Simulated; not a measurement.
# La4Ni2O8, PBE +U: a self-consistent calculation at fixed positions

Program: an electronic-structure code (development build), plane waves with its own PAW datasets. The cell matches entry 1006045 of the Crystallography Open Database, at 0.981 times its volume per atom.

## Input

Lengths are in Å, energies in eV and positions fractional. Keys for the starting density, mixing and convergence are left out.

```yaml
crystal:
  lattice:
    - [-5.414664, 0.0, 0.0]
    - [0.0, -5.491763, 0.0]
    - [2.707332, 0.0, 6.215453]
  atoms:
    - { symbol: La, position: [0.3634, 0.0099, 0.7268] }
    - { symbol: La, position: [0.8634, 0.4901, 0.7268] }
    - { symbol: La, position: [0.6366, 0.9901, 0.2732] }
    - { symbol: La, position: [0.1366, 0.5099, 0.2732] }
    - { symbol: Ni, position: [0.0, 0.0, 0.0] }
    - { symbol: Ni, position: [0.5, 0.5, 0.0] }
    - { symbol: O, position: [0.7405, 0.75, 0.981] }
    - { symbol: O, position: [0.7595, 0.25, 0.019] }
    - { symbol: O, position: [0.2595, 0.25, 0.019] }
    - { symbol: O, position: [0.2405, 0.75, 0.981] }
    - { symbol: O, position: [0.1778, 0.9603, 0.3556] }
    - { symbol: O, position: [0.6778, 0.5397, 0.3556] }
    - { symbol: O, position: [0.8222, 0.0397, 0.6444] }
    - { symbol: O, position: [0.3222, 0.4603, 0.6444] }
kpoints:
  mp_grid: { grid: [4, 4, 3], shift: [0.5, 0.5, 0.0] }
magnetization:
  spin_polarized: false
scf:
  occupations: { method: fermi_dirac }
  lower_state_search: "off"
hamiltonian:
  pseudopotentials: { kind: paw }
  xc: pbe
  hubbard:
    projectors: all-electron-ortho-atomic
    sites: [{ species: Ni, l: d, u_eff: 3.3 }]
basis:
  ecutwfc: 420
```

## Result

- Free energy: -41232.1989 eV per cell, -2945.1571 eV per atom (its zero depends on the PAW datasets)
- Energy extrapolated to zero smearing: -41232.1382 eV per cell
- Valence electrons: 128
- k-points at the start of the run: 12
- Spin: not polarised

Electrons near each atom are the smooth valence density's integral over a sphere (radii in Å: La 1.40, Ni 1.38, O 0.95). The spheres may overlap, only waves up to 11 Å⁻¹ are summed, and the values aren't ionic charges.

| Atom | Electrons |
|---|---|
| La 1 | 8.28 |
| La 2 | 8.28 |
| La 3 | 8.28 |
| La 4 | 8.28 |
| Ni 5 | 18.37 |
| Ni 6 | 18.37 |
| O 7 | 5.73 |
| O 8 | 5.73 |
| O 9 | 5.73 |
| O 10 | 5.73 |
| O 11 | 5.63 |
| O 12 | 5.63 |
| O 13 | 5.63 |
| O 14 | 5.63 |

Eigenvalues of the Hubbard occupation matrices (for one spin):

- Ni 5 3d: 0.50 0.83 0.98 0.98 0.99
- Ni 6 3d: 0.50 0.83 0.98 0.98 0.99

Long-wave Fourier components of the smooth valence density, as its integral over the cell times exp(-iG·r), in electrons:

| h k l | d, Å | Re | Im |
|---|---|---|---|
| 0 0 1 | 6.215 | 37.0 | 0.00 |
| 0 1 1 | 4.115 | 3.16 | 0.00 |
| 0 1 -1 | 4.115 | -3.16 | 0.00 |
| 1 1 0 | 3.683 | 23.8 | 0.00 |
| 1 1 -1 | 3.683 | 23.8 | 0.00 |
| 1 -1 0 | 3.683 | 23.8 | 0.00 |
| 1 -1 -1 | 3.683 | 23.8 | 0.00 |
| 0 0 2 | 3.108 | 24.6 | 0.00 |
| 1 1 1 | 2.823 | 22.0 | 0.00 |
| 1 1 -2 | 2.823 | 22.0 | 0.00 |
| 1 -1 1 | 2.823 | 22.0 | 0.00 |
| 1 -1 -2 | 2.823 | 22.0 | 0.00 |
| 0 2 0 | 2.746 | 37.8 | 0.00 |
| 2 0 -1 | 2.707 | 39.5 | 0.00 |

This state isn't known to be the ground state.
